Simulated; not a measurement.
# Cu2Bi2Rb2, r2SCAN: a self-consistent calculation at fixed positions

Program: an electronic-structure code (development build), plane waves with its own PAW datasets. The cell is a known structure type with other elements put in, then strained and with its atoms displaced. It was generated, and needn't be a real material.

## Input

Lengths are in Å, energies in eV and positions fractional. Keys for the starting density, mixing and convergence are left out.

```yaml
crystal:
  lattice:
    - [5.080534, 0.221544, -0.148171]
    - [-2.348404, 4.218752, 0.14742]
    - [-0.295903, 0.169107, 9.629119]
  atoms:
    - { symbol: Cu, position: [0.358046, 0.676063, 0.689404] }
    - { symbol: Cu, position: [0.637647, 0.385278, 0.260468] }
    - { symbol: Bi, position: [0.346362, 0.656692, 0.243227] }
    - { symbol: Bi, position: [0.621652, 0.284284, 0.746425] }
    - { symbol: Rb, position: [0.002944, 0.987045, 0.98899] }
    - { symbol: Rb, position: [0.991475, 0.037038, 0.490121] }
kpoints:
  mp_grid: { grid: [4, 4, 2], shift: [0.5, 0.0, 0.0] }
magnetization:
  spin_polarized: false
scf:
  occupations: { method: fermi_dirac, width: 0.0136 }
  lower_state_search: "off"
hamiltonian:
  pseudopotentials: { kind: paw }
  xc: r2scan
basis:
  ecutwfc: 500
```

## Result

- Free energy: -44639.4651 eV per cell, -7439.9109 eV per atom (its zero depends on the PAW datasets)
- Energy extrapolated to zero smearing: -44639.4624 eV per cell
- Valence electrons: 86
- k-points at the start of the run: 16
- Spin: not polarised

Electrons near each atom are the smooth valence density's integral over a sphere (radii in Å: Cu 1.40, Bi 1.40, Rb 1.40). The spheres may overlap, only waves up to 11 Å⁻¹ are summed, and the values aren't ionic charges.

| Atom | Electrons |
|---|---|
| Cu 1 | 18.19 |
| Cu 2 | 18.33 |
| Bi 3 | 12.92 |
| Bi 4 | 12.84 |
| Rb 5 | 7.46 |
| Rb 6 | 7.48 |

Long-wave Fourier components of the smooth valence density, as its integral over the cell times exp(-iG·r), in electrons:

| h k l | d, Å | Re | Im |
|---|---|---|---|
| 0 0 1 | 9.611 | -7.81 | -1.20 |
| 0 0 2 | 4.806 | -39.3 | -9.31 |
| 1 0 0 | 4.545 | -23.6 | -1.54 |
| 0 1 0 | 4.315 | -16.5 | 1.47 |
| 1 -1 0 | 4.203 | -5.10 | 0.37 |
| 1 0 -1 | 4.166 | -3.94 | 3.47 |
| 1 0 1 | 4.053 | 12.9 | 2.48 |
| 0 1 1 | 3.994 | -2.30 | 6.56 |
| 1 -1 -1 | 3.954 | 14.2 | 1.61 |
| 0 1 -1 | 3.881 | 9.26 | -11.2 |
| 1 -1 1 | 3.755 | -9.26 | -13.1 |
| 1 0 -2 | 3.362 | 47.6 | -8.87 |
| 1 -1 -2 | 3.280 | 9.67 | -0.72 |
| 0 1 2 | 3.274 | 42.8 | 5.46 |

This state isn't known to be the ground state.
